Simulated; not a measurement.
# N2Pr2Cd, PBE: a self-consistent calculation at fixed positions

Program: an electronic-structure code (development build), plane waves with its own PAW datasets. The cell is a known structure type with other elements put in, at an estimated volume. It was generated, and needn't be a real material.

## Input

Lengths are in Å, energies in eV and positions fractional. Keys for the starting density, mixing and convergence are left out.

```yaml
crystal:
  lattice:
    - [0.0, 4.044321, 0.0]
    - [4.044321, 0.0, 0.0]
    - [2.02216, 2.02216, -6.45782]
  atoms:
    - { symbol: "N", position: [0.25, 0.75, 0.5] }
    - { symbol: "N", position: [0.75, 0.25, 0.5] }
    - { symbol: Pr, position: [0.344, 0.344, 0.312] }
    - { symbol: Pr, position: [0.656, 0.656, 0.688] }
    - { symbol: Cd, position: [0.0, 0.0, 0.0] }
kpoints:
  mp_grid: { grid: [5, 5, 3], shift: [0.0, 0.0, 0.5] }
magnetization:
  spin_polarized: false
scf:
  occupations: { method: cold, width: 0.0503 }
  lower_state_search: "off"
hamiltonian:
  pseudopotentials: { kind: paw }
  xc: pbe
basis:
  ecutwfc: 420
```

## Result

- Free energy: -22895.1756 eV per cell, -4579.0351 eV per atom (its zero depends on the PAW datasets)
- Energy extrapolated to zero smearing: -22895.1700 eV per cell
- Valence electrons: 56
- k-points at the start of the run: 24
- Spin: not polarised

Electrons near each atom are the smooth valence density's integral over a sphere (radii in Å: N 1.02, Pr 1.40, Cd 1.40). The spheres may overlap, only waves up to 11 Å⁻¹ are summed, and the values aren't ionic charges.

| Atom | Electrons |
|---|---|
| N 1 | 4.76 |
| N 2 | 4.76 |
| Pr 3 | 10.52 |
| Pr 4 | 10.52 |
| Cd 5 | 18.70 |

Long-wave Fourier components of the smooth valence density, as its integral over the cell times exp(-iG·r), in electrons:

| h k l | d, Å | Re | Im |
|---|---|---|---|
| 0 0 1 | 6.458 | 0.70 | 0.00 |
| 1 0 0 | 3.860 | 7.17 | 0.00 |
| 0 1 0 | 3.860 | 7.17 | 0.00 |
| 0 1 1 | 3.860 | 7.17 | 0.00 |
| 1 0 1 | 3.860 | 7.17 | 0.00 |
| 0 0 2 | 3.229 | 12.8 | 0.00 |
| 0 1 -1 | 2.948 | 24.0 | 0.00 |
| 1 0 -1 | 2.948 | 24.0 | 0.00 |
| 0 1 2 | 2.948 | 24.0 | 0.00 |
| 1 0 2 | 2.948 | 24.0 | 0.00 |
| 1 1 1 | 2.860 | 16.6 | 0.00 |
| 1 -1 0 | 2.860 | 16.6 | 0.00 |
| 1 1 0 | 2.615 | 14.7 | 0.00 |
| 1 1 2 | 2.615 | 14.7 | 0.00 |

This state isn't known to be the ground state.
